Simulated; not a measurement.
# Cu2S2, ωPBEh: a self-consistent calculation at fixed positions

Program: an electronic-structure code (development build), plane waves with its own PAW datasets. The cell is a known structure type with other elements put in, at an estimated volume. It was generated, and needn't be a real material.

## Input

Lengths are in Å, energies in eV and positions fractional. Keys for the starting density, mixing and convergence are left out.

```yaml
crystal:
  lattice:
    - [1.8928339, 3.27848199, 0.0]
    - [-1.8928339, 3.27848199, 0.0]
    - [0.0, 0.0, 6.17913007]
  atoms:
    - { symbol: Cu, position: [0.33333, 0.33334, 0.0], spin: 1.0 }
    - { symbol: Cu, position: [0.66666, 0.66667, 0.5], spin: -1.0 }
    - { symbol: S, position: [0.33333, 0.33334, 0.385] }
    - { symbol: S, position: [0.66666, 0.66667, 0.885] }
kpoints:
  mp_grid: { grid: [6, 6, 3], shift: [0, 0, 0] }
magnetization:
  spin_polarized: true
scf:
  occupations: { method: gaussian, width: 0.0683 }
hamiltonian:
  pseudopotentials: { kind: paw }
  xc: wpbeh
basis:
  ecutwfc: 420
```

## Result

- Free energy: -15055.5547 eV per cell, -3763.8887 eV per atom (its zero depends on the PAW datasets)
- Energy extrapolated to zero smearing: -15055.5530 eV per cell
- Valence electrons: 50
- k-points at the start of the run: 17
- Spin: collinear
- Total spin moment of the cell: about -1.4 μB

Electrons near each atom are the smooth valence density's integral over a sphere (radii in Å: Cu 1.40, S 1.32). The spheres may overlap, only waves up to 11 Å⁻¹ are summed, and the values aren't ionic charges. The spin moments are the program's own, from other spheres that don't overlap.

| Atom | Electrons | Spin moment, μB |
|---|---|---|
| Cu 1 | 18.72 | -0.28 |
| Cu 2 | 18.72 | -0.28 |
| S 3 | 5.31 | -0.29 |
| S 4 | 5.31 | -0.29 |

Long-wave Fourier components of the smooth valence density, as its integral over the cell times exp(-iG·r), in electrons:

| h k l | d, Å | Re | Im |
|---|---|---|---|
| 0 1 0 | 3.279 | -18.0 | 0.00 |
| 1 1 0 | 3.279 | -18.0 | 0.00 |
| 1 0 0 | 3.279 | -18.0 | 0.00 |
| 0 0 2 | 3.090 | 30.1 | 5.39 |
| 0 1 1 | 2.896 | -2.77 | -21.6 |
| 0 1 -1 | 2.896 | 2.77 | -21.6 |
| 1 1 1 | 2.896 | 2.77 | 21.6 |
| 1 1 -1 | 2.896 | -2.77 | 21.6 |
| 1 0 1 | 2.896 | -2.77 | -21.6 |
| 1 0 -1 | 2.896 | 2.77 | -21.6 |
| 0 1 2 | 2.248 | -12.6 | -1.26 |
| 0 1 -2 | 2.248 | -12.6 | 1.26 |
| 1 1 2 | 2.248 | -12.6 | -1.26 |
| 1 1 -2 | 2.248 | -12.6 | 1.26 |

This state isn't known to be the ground state.
